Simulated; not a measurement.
# Ba2H2I2, PBE: a self-consistent calculation at fixed positions

Program: an electronic-structure code (development build), plane waves with its own PAW datasets. The cell is strained, with displaced atoms. It was generated, and needn't be a real material.

## Input

Lengths are in Å, energies in eV and positions fractional. Keys for the starting density, mixing and convergence are left out.

```yaml
crystal:
  lattice:
    - [4.993784, -0.001409, -0.073301]
    - [-0.001409, 4.830769, -0.030768]
    - [-0.11944, -0.050135, 8.225271]
  atoms:
    - { symbol: Ba, position: [0.973003, 0.506702, 0.184736] }
    - { symbol: Ba, position: [0.472219, 0.997054, 0.796776] }
    - { symbol: H, position: [0.98208, 0.997392, 0.001306] }
    - { symbol: H, position: [0.526204, 0.450342, 0.025637] }
    - { symbol: I, position: [0.029187, 0.503351, 0.735775] }
    - { symbol: I, position: [0.520218, 0.009527, 0.331305] }
kpoints:
  mp_grid: { grid: [4, 4, 3], shift: [0.0, 0.5, 0.5] }
magnetization:
  spin_polarized: false
scf:
  occupations: { method: fermi_dirac }
  lower_state_search: "off"
hamiltonian:
  pseudopotentials: { kind: paw }
  xc: pbe
basis:
  ecutwfc: 420
```

## Result

- Free energy: -26963.2998 eV per cell, -4493.8833 eV per atom (its zero depends on the PAW datasets)
- Energy extrapolated to zero smearing: -26963.2998 eV per cell
- Valence electrons: 56
- k-points at the start of the run: 24
- Spin: not polarised

Electrons near each atom are the smooth valence density's integral over a sphere (radii in Å: Ba 1.40, H 0.66, I 1.40). The spheres may overlap, only waves up to 11 Å⁻¹ are summed, and the values aren't ionic charges.

| Atom | Electrons |
|---|---|
| Ba 1 | 7.31 |
| Ba 2 | 7.31 |
| H 3 | 0.60 |
| H 4 | 0.61 |
| I 5 | 15.16 |
| I 6 | 15.12 |

Long-wave Fourier components of the smooth valence density, as its integral over the cell times exp(-iG·r), in electrons:

| h k l | d, Å | Re | Im |
|---|---|---|---|
| 0 0 1 | 8.222 | -1.24 | 2.07 |
| 1 0 0 | 4.992 | -0.12 | -0.51 |
| 0 1 0 | 4.830 | 0.04 | -0.47 |
| 1 0 -1 | 4.324 | 0.15 | -14.1 |
| 1 0 1 | 4.213 | 11.3 | 13.6 |
| 0 1 -1 | 4.188 | -4.79 | 13.8 |
| 0 1 1 | 4.142 | -6.49 | -13.4 |
| 0 0 2 | 4.111 | -25.1 | 7.26 |
| 1 -1 0 | 3.473 | -29.3 | 0.72 |
| 1 1 0 | 3.470 | -29.0 | 3.32 |
| 1 1 -1 | 3.231 | 5.37 | 0.20 |
| 1 0 -2 | 3.220 | -3.61 | 17.3 |
| 1 -1 -1 | 3.212 | 6.55 | 0.22 |
| 1 -1 1 | 3.186 | 3.87 | -2.85 |

This state isn't known to be the ground state.
